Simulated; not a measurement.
# Sn4Rh4Ce2, PBE: a self-consistent calculation at fixed positions

Program: an electronic-structure code (development build), plane waves with its own PAW datasets. The cell is a crystal's, with a point defect. It was generated, and needn't be a real material.

## Input

Lengths are in Å, energies in eV and positions fractional. Keys for the starting density, mixing and convergence are left out.

```yaml
crystal:
  lattice:
    - [4.414183, 0.004974, 0.004263]
    - [0.004974, 4.434883, -0.03566]
    - [0.009665, -0.080841, 10.33404]
  atoms:
    - { symbol: Sn, position: [0.027544, 0.01107, 0.515981] }
    - { symbol: Sn, position: [0.575853, 0.470968, 0.491762] }
    - { symbol: Rh, position: [0.942498, 0.081379, 0.001346] }
    - { symbol: Sn, position: [0.531699, 0.58543, 0.999431] }
    - { symbol: Rh, position: [0.030192, 0.552021, 0.633938] }
    - { symbol: Rh, position: [0.454022, 0.961606, 0.380166] }
    - { symbol: Rh, position: [0.998855, 0.526323, 0.885635] }
    - { symbol: Sn, position: [0.49716, 0.046835, 0.105884] }
    - { symbol: Ce, position: [0.90068, 0.496221, 0.236083] }
    - { symbol: Ce, position: [0.513156, 0.945084, 0.734809] }
kpoints:
  mp_grid: { grid: [4, 4, 2], shift: [0.5, 0.0, 0.0] }
magnetization:
  spin_polarized: false
scf:
  occupations: { method: fermi_dirac }
  lower_state_search: "off"
hamiltonian:
  pseudopotentials: { kind: paw }
  xc: pbe
basis:
  ecutwfc: 420
```

## Result

- Free energy: -62858.5058 eV per cell, -6285.8506 eV per atom (its zero depends on the PAW datasets)
- Energy extrapolated to zero smearing: -62858.2496 eV per cell
- Valence electrons: 148
- k-points at the start of the run: 16
- Spin: not polarised

Electrons near each atom are the smooth valence density's integral over a sphere (radii in Å: Sn 1.40, Rh 1.40, Ce 1.40). The spheres may overlap, only waves up to 11 Å⁻¹ are summed, and the values aren't ionic charges.

| Atom | Electrons |
|---|---|
| Sn 1 | 12.76 |
| Sn 2 | 12.65 |
| Rh 3 | 16.73 |
| Sn 4 | 12.94 |
| Rh 5 | 16.59 |
| Rh 6 | 16.53 |
| Rh 7 | 16.56 |
| Sn 8 | 13.03 |
| Ce 9 | 9.39 |
| Ce 10 | 9.33 |

Long-wave Fourier components of the smooth valence density, as its integral over the cell times exp(-iG·r), in electrons:

| h k l | d, Å | Re | Im |
|---|---|---|---|
| 0 0 1 | 10.333 | 2.97 | 4.11 |
| 0 0 2 | 5.167 | 35.6 | -1.01 |
| 0 1 0 | 4.434 | -0.49 | 5.32 |
| 1 0 0 | 4.414 | 5.31 | 8.41 |
| 0 1 -1 | 4.099 | 5.16 | 13.2 |
| 1 0 1 | 4.062 | 8.08 | 30.5 |
| 1 0 -1 | 4.056 | 2.06 | -13.8 |
| 0 1 1 | 4.052 | -8.63 | -22.6 |
| 0 0 3 | 3.444 | 10.5 | 0.35 |
| 0 1 -2 | 3.392 | 8.68 | -5.36 |
| 1 0 2 | 3.359 | 2.24 | -0.10 |
| 1 0 -2 | 3.353 | 0.42 | 9.88 |
| 0 1 2 | 3.339 | 2.05 | -5.93 |
| 1 1 0 | 3.132 | -13.2 | -12.2 |

This state isn't known to be the ground state.
